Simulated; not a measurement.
# Br6Ti2Cs2, PBE: a self-consistent calculation at fixed positions

Program: an electronic-structure code (development build), plane waves with its own PAW datasets. The cell is disordered. It was generated, and needn't be a real material.

## Input

Lengths are in Å, energies in eV and positions fractional. Keys for the starting density, mixing and convergence are left out.

```yaml
crystal:
  lattice:
    - [6.963969, 1.081518, -0.358445]
    - [-0.653562, 6.385244, 0.592056]
    - [1.370958, -0.343477, 7.138681]
  atoms:
    - { symbol: Br, position: [0.966346, 0.465114, 0.480891] }
    - { symbol: Br, position: [0.0631, 0.062432, 0.536336] }
    - { symbol: Br, position: [0.426961, 0.87438, 0.620907] }
    - { symbol: Br, position: [0.787878, 0.640806, 0.055776] }
    - { symbol: Br, position: [0.324839, 0.3467, 0.537713] }
    - { symbol: Br, position: [0.843393, 0.830457, 0.358648] }
    - { symbol: Ti, position: [0.684376, 0.248442, 0.320734] }
    - { symbol: Ti, position: [0.113464, 0.638656, 0.787621] }
    - { symbol: Cs, position: [0.327485, 0.797215, 0.183628] }
    - { symbol: Cs, position: [0.666169, 0.218503, 0.830497] }
kpoints:
  mp_grid: { grid: [3, 3, 3], shift: [0.0, 0.0, 0.5] }
magnetization:
  spin_polarized: false
scf:
  occupations: { method: fermi_dirac }
  lower_state_search: "off"
hamiltonian:
  pseudopotentials: { kind: paw }
  xc: pbe
basis:
  ecutwfc: 420
```

## Result

- Free energy: -33039.3383 eV per cell, -3303.9338 eV per atom (its zero depends on the PAW datasets)
- Energy extrapolated to zero smearing: -33039.0257 eV per cell
- Valence electrons: 84
- k-points at the start of the run: 14
- Spin: not polarised

Electrons near each atom are the smooth valence density's integral over a sphere (radii in Å: Br 1.40, Ti 1.40, Cs 1.40). The spheres may overlap, only waves up to 11 Å⁻¹ are summed, and the values aren't ionic charges.

| Atom | Electrons |
|---|---|
| Br 1 | 6.21 |
| Br 2 | 6.18 |
| Br 3 | 6.10 |
| Br 4 | 6.11 |
| Br 5 | 6.15 |
| Br 6 | 6.17 |
| Ti 7 | 10.44 |
| Ti 8 | 10.45 |
| Cs 9 | 6.70 |
| Cs 10 | 6.71 |

Long-wave Fourier components of the smooth valence density, as the integral over the cell of the density times exp(-iG·r), in electrons:

| h k l | d, Å | Re | Im |
|---|---|---|---|
| 0 0 1 | 7.215 | -16.1 | 0.06 |
| 1 0 0 | 6.991 | 4.80 | 4.47 |
| 0 1 0 | 6.438 | -3.60 | 2.92 |
| 1 0 1 | 5.376 | 9.44 | 8.87 |
| 0 1 1 | 4.848 | -6.65 | 6.50 |
| 1 1 0 | 4.844 | 5.30 | 9.38 |
| 0 1 -1 | 4.760 | -1.83 | 14.3 |
| 1 0 -1 | 4.728 | -16.5 | -0.67 |
| 1 -1 0 | 4.634 | -20.2 | -7.84 |
| 1 1 1 | 4.227 | -5.15 | -3.91 |
| 1 -1 1 | 4.033 | -6.09 | -9.22 |
| 1 1 -1 | 3.844 | 6.79 | 4.96 |
| 1 -1 -1 | 3.778 | -1.62 | 1.47 |
| 0 0 2 | 3.608 | -4.66 | 5.38 |

This state isn't known to be the ground state.
